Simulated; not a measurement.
# Cl5Cu4Cs2, LDA: a self-consistent calculation at fixed positions

Program: an electronic-structure code (development build), plane waves with its own PAW datasets. The cell is a crystal's, with a point defect. It was generated, and needn't be a real material.

## Input

Lengths are in Å, energies in eV and positions fractional. Keys for the starting density, mixing and convergence are left out.

```yaml
crystal:
  lattice:
    - [4.721825, 5.941099, -0.035638]
    - [4.757966, -5.969969, 0.001598]
    - [0.020123, 0.017584, -5.582388]
  atoms:
    - { symbol: Cl, position: [0.396716, 0.193099, 0.230521] }
    - { symbol: Cl, position: [0.818899, 0.624952, 0.252847] }
    - { symbol: Cl, position: [0.196078, 0.391134, 0.740714] }
    - { symbol: Cu, position: [0.844191, 0.838975, 0.005397] }
    - { symbol: Cu, position: [0.156119, 0.168955, 0.507938] }
    - { symbol: Cu, position: [0.155805, 0.169752, 0.029902] }
    - { symbol: Cu, position: [0.837471, 0.842807, 0.502511] }
    - { symbol: Cs, position: [0.68061, 0.319348, 0.769916] }
    - { symbol: Cs, position: [0.332959, 0.697984, 0.248007] }
    - { symbol: Cl, position: [0.122046, 0.886234, 0.749219] }
    - { symbol: Cl, position: [0.869914, 0.114563, 0.27185] }
kpoints:
  mp_grid: { grid: [3, 3, 3], shift: [0.5, 0.0, 0.5] }
magnetization:
  spin_polarized: false
scf:
  occupations: { method: fermi_dirac, width: 0.0241 }
  lower_state_search: "off"
hamiltonian:
  pseudopotentials: { kind: paw }
  xc: lda
basis:
  ecutwfc: 420
```

## Result

- Free energy: -42460.1291 eV per cell, -3860.0117 eV per atom (its zero depends on the PAW datasets)
- Energy extrapolated to zero smearing: -42460.1270 eV per cell
- Valence electrons: 129
- k-points at the start of the run: 14
- Spin: not polarised

Electrons near each atom are the smooth valence density's integral over a sphere (radii in Å: Cl 1.28, Cu 1.40, Cs 1.40). The spheres may overlap, only waves up to 11 Å⁻¹ are summed, and the values aren't ionic charges.

| Atom | Electrons |
|---|---|
| Cl 1 | 6.29 |
| Cl 2 | 6.34 |
| Cl 3 | 6.31 |
| Cu 4 | 18.52 |
| Cu 5 | 18.69 |
| Cu 6 | 18.66 |
| Cu 7 | 18.52 |
| Cs 8 | 6.67 |
| Cs 9 | 6.66 |
| Cl 10 | 6.19 |
| Cl 11 | 6.21 |

Long-wave Fourier components of the smooth valence density, as its integral over the cell times exp(-iG·r), in electrons:

| h k l | d, Å | Re | Im |
|---|---|---|---|
| 0 1 0 | 7.439 | 34.0 | -6.33 |
| 1 0 0 | 7.395 | 41.4 | -3.07 |
| 1 -1 0 | 5.955 | 68.1 | -2.77 |
| 0 0 1 | 5.582 | 0.01 | -8.32 |
| 1 1 0 | 4.740 | -22.1 | 3.69 |
| 1 0 1 | 4.476 | 1.75 | 2.59 |
| 0 1 1 | 4.469 | 2.34 | -3.95 |
| 0 1 -1 | 4.461 | -4.04 | 3.68 |
| 1 0 -1 | 4.435 | -3.77 | -3.12 |
| 1 -1 1 | 4.086 | 2.51 | -6.32 |
| 1 -1 -1 | 4.060 | -3.84 | 0.69 |
| 0 2 0 | 3.720 | -37.3 | -0.37 |
| 2 0 0 | 3.698 | -35.3 | 4.73 |
| 1 -2 0 | 3.670 | 29.0 | 1.88 |

This state isn't known to be the ground state.
